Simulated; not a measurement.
# MoAs, PBE +U with spin-orbit coupling: a self-consistent calculation at fixed positions

Program: an electronic-structure code (development build), plane waves with its own PAW datasets. The cell is a known structure type with other elements put in, at an estimated volume. It was generated, and needn't be a real material.

## Input

Lengths are in Å, energies in eV and positions fractional. Keys for the starting density, mixing and convergence are left out.

```yaml
crystal:
  lattice:
    - [0.0, 2.8975415, 2.8975415]
    - [2.8975415, 0.0, 2.8975415]
    - [2.8975415, 2.8975415, 0.0]
  atoms:
    - { symbol: Mo, position: [0.0, 0.0, 0.0] }
    - { symbol: As, position: [0.25, 0.25, 0.25] }
kpoints:
  mp_grid: { grid: [5, 5, 5], shift: [0.0, 0.0, 0.0] }
magnetization:
  noncollinear: true
  spin_orbit: true
scf:
  occupations: { method: fermi_dirac }
hamiltonian:
  pseudopotentials: { kind: paw_fr }
  xc: pbe
  hubbard:
    projectors: all-electron-ortho-atomic
    sites: [{ species: Mo, l: d, u_eff: 1.92 }]
basis:
  ecutwfc: 420
```

## Result

- Free energy: -9809.7286 eV per cell, -4904.8643 eV per atom (its zero depends on the PAW datasets)
- Energy extrapolated to zero smearing: -9809.6693 eV per cell
- Valence electrons: 29
- k-points at the start of the run: 10
- Spin: spinor wavefunctions, with every site's spin moment under 0.01 μB

Electrons near each atom are the smooth valence density's integral over a sphere (radii in Å: Mo 1.40, As 1.40). The spheres may overlap, only waves up to 11 Å⁻¹ are summed, and the values aren't ionic charges.

| Atom | Electrons |
|---|---|
| Mo 1 | 12.54 |
| As 2 | 14.36 |

Eigenvalues of the Hubbard occupation matrices (spin and orbital together):

- Mo 1 4d: 0.47 0.47 0.47 0.47 0.50 0.50 0.62 0.62 0.62 0.62

Long-wave Fourier components of the smooth valence density, as its integral over the cell times exp(-iG·r), in electrons:

| h k l | d, Å | Re | Im |
|---|---|---|---|
| 0 0 1 | 3.346 | 8.49 | -10.8 |
| 0 1 0 | 3.346 | 8.49 | -10.8 |
| 1 0 0 | 3.346 | 8.49 | -10.8 |
| 1 1 1 | 3.346 | 8.49 | 10.8 |
| 0 1 1 | 2.897 | -2.39 | 0.00 |
| 1 0 1 | 2.897 | -2.39 | 0.00 |
| 1 1 0 | 2.897 | -2.39 | 0.00 |
| 0 1 -1 | 2.049 | 11.9 | 0.00 |
| 1 0 -1 | 2.049 | 11.9 | 0.00 |
| 1 1 2 | 2.049 | 11.9 | 0.00 |
| 1 2 1 | 2.049 | 11.9 | 0.00 |
| 1 -1 0 | 2.049 | 11.9 | 0.00 |
| 2 1 1 | 2.049 | 11.9 | 0.00 |
| 1 1 -1 | 1.747 | 3.32 | -6.08 |

A later search on this cell and these settings reached a state 331 meV per atom lower, so the state above isn't the ground state.
